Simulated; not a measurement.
# LuRhSb3CuHf2, a composed functional: a self-consistent calculation at fixed positions

Program: an electronic-structure code (development build), plane waves with its own PAW datasets. The cell is a stack of two films. It was generated, and needn't be a real material.

## Input

Lengths are in Å, energies in eV and positions fractional. Keys for the starting density, mixing and convergence are left out.

```yaml
crystal:
  lattice:
    - [3.734371, 0.019275, -0.096403]
    - [0.022942, 4.426799, -0.203553]
    - [-0.312796, -0.55488, 12.281027]
  atoms:
    - { symbol: Lu, position: [0.834018, 0.487962, 0.103963] }
    - { symbol: Rh, position: [0.317487, 0.028699, 0.1037] }
    - { symbol: Sb, position: [0.265064, 0.628859, 0.860866] }
    - { symbol: Cu, position: [0.793649, 0.158198, 0.856676] }
    - { symbol: Hf, position: [0.769663, 0.637664, 0.662803] }
    - { symbol: Hf, position: [0.282518, 0.122966, 0.33332] }
    - { symbol: Sb, position: [0.739272, 0.632142, 0.39667] }
    - { symbol: Sb, position: [0.239542, 0.113233, 0.589709] }
kpoints:
  mp_grid: { grid: [5, 4, 2], shift: [0.0, 0.0, 0.5] }
magnetization:
  spin_polarized: false
scf:
  occupations: { method: fermi_dirac, width: 0.0136 }
  lower_state_search: "off"
hamiltonian:
  pseudopotentials: { kind: paw }
  xc:
    exchange: { pbe: { weight: 1.0, kappa: 0.758, mu: 0.1779 } }
    correlation: pbe
basis:
  ecutwfc: 420
```

## Result

- Free energy: -78319.6164 eV per cell, -9789.9520 eV per atom (its zero depends on the PAW datasets)
- Energy extrapolated to zero smearing: -78319.6143 eV per cell
- Valence electrons: 158
- k-points at the start of the run: 20
- Spin: not polarised

Electrons near each atom are the smooth valence density's integral over a sphere (radii in Å: Lu 1.40, Rh 1.40, Sb 1.40, Cu 1.40, Hf 1.40). The spheres may overlap, only waves up to 11 Å⁻¹ are summed, and the values aren't ionic charges.

| Atom | Electrons |
|---|---|
| Lu 1 | 22.78 |
| Rh 2 | 16.14 |
| Sb 3 | 13.04 |
| Cu 4 | 18.23 |
| Hf 5 | 23.77 |
| Hf 6 | 23.76 |
| Sb 7 | 13.20 |
| Sb 8 | 13.17 |

Long-wave Fourier components of the smooth valence density, as its integral over the cell times exp(-iG·r), in electrons:

| h k l | d, Å | Re | Im |
|---|---|---|---|
| 0 0 1 | 12.231 | 3.78 | -0.40 |
| 0 0 2 | 6.115 | -9.65 | -6.05 |
| 0 1 0 | 4.413 | -3.31 | -7.42 |
| 0 1 -1 | 4.277 | 8.56 | 2.03 |
| 0 0 3 | 4.077 | 9.30 | -16.0 |
| 0 1 1 | 4.036 | -20.8 | -17.5 |
| 0 1 -2 | 3.743 | -15.6 | -17.5 |
| 1 0 0 | 3.731 | 6.20 | 10.2 |
| 1 0 -1 | 3.620 | 28.2 | 0.74 |
| 1 0 1 | 3.519 | -15.5 | 12.9 |
| 0 1 2 | 3.434 | 11.1 | 17.1 |
| 1 0 -2 | 3.259 | -12.5 | 6.28 |
| 0 1 -3 | 3.140 | -9.77 | -8.61 |
| 1 0 2 | 3.115 | 14.7 | -8.48 |

This state isn't known to be the ground state.
